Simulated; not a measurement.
# PdTe2, PBE: a self-consistent calculation at fixed positions

Program: an electronic-structure code (development build), plane waves with its own PAW datasets. The cell matches entry 1539191 of the Crystallography Open Database, at 1.008 times its volume per atom.

## Input

Lengths are in Å, energies in eV and positions fractional. Keys for the starting density, mixing and convergence are left out.

```yaml
crystal:
  lattice:
    - [2.019141, 3.497255, 0.0]
    - [-2.019141, 3.497255, 0.0]
    - [0.0, 0.0, 5.131065]
  atoms:
    - { symbol: Pd, position: [0.0, 0.0, 0.0] }
    - { symbol: Te, position: [0.3333, 0.3334, 0.25] }
    - { symbol: Te, position: [0.6667, 0.6666, 0.75] }
kpoints:
  mp_grid: { grid: [5, 5, 4], shift: [0.0, 0.0, 0.0] }
magnetization:
  spin_polarized: false
scf:
  occupations: { method: fermi_dirac }
  lower_state_search: "off"
hamiltonian:
  pseudopotentials: { kind: paw }
  xc: pbe
basis:
  ecutwfc: 420
```

## Result

- Free energy: -20933.6522 eV per cell, -6977.8841 eV per atom (its zero depends on the PAW datasets)
- Energy extrapolated to zero smearing: -20933.6344 eV per cell
- Valence electrons: 50
- k-points at the start of the run: 33
- Spin: not polarised

Electrons near each atom are the smooth valence density's integral over a sphere (radii in Å: Pd 1.40, Te 1.40). The spheres may overlap, only waves up to 11 Å⁻¹ are summed, and the values aren't ionic charges.

| Atom | Electrons |
|---|---|
| Pd 1 | 17.53 |
| Te 2 | 14.10 |
| Te 3 | 14.10 |

Long-wave Fourier components of the smooth valence density, as its integral over the cell times exp(-iG·r), in electrons:

| h k l | d, Å | Re | Im |
|---|---|---|---|
| 0 0 1 | 5.131 | 15.3 | 0.00 |
| 1 0 0 | 3.497 | 2.42 | 0.00 |
| 1 1 0 | 3.497 | 2.42 | 0.00 |
| 0 1 0 | 3.497 | 2.41 | 0.00 |
| 1 0 1 | 2.890 | -4.40 | 0.00 |
| 1 0 -1 | 2.890 | 26.9 | 0.00 |
| 1 1 1 | 2.890 | 26.9 | 0.00 |
| 1 1 -1 | 2.890 | -4.40 | 0.00 |
| 0 1 1 | 2.890 | -4.40 | 0.00 |
| 0 1 -1 | 2.890 | 26.9 | 0.00 |
| 0 0 2 | 2.566 | -6.02 | 0.00 |
| 1 0 2 | 2.069 | 14.0 | 0.00 |
| 1 0 -2 | 2.069 | 14.0 | 0.00 |
| 1 1 2 | 2.069 | 14.0 | 0.00 |

This state isn't known to be the ground state.
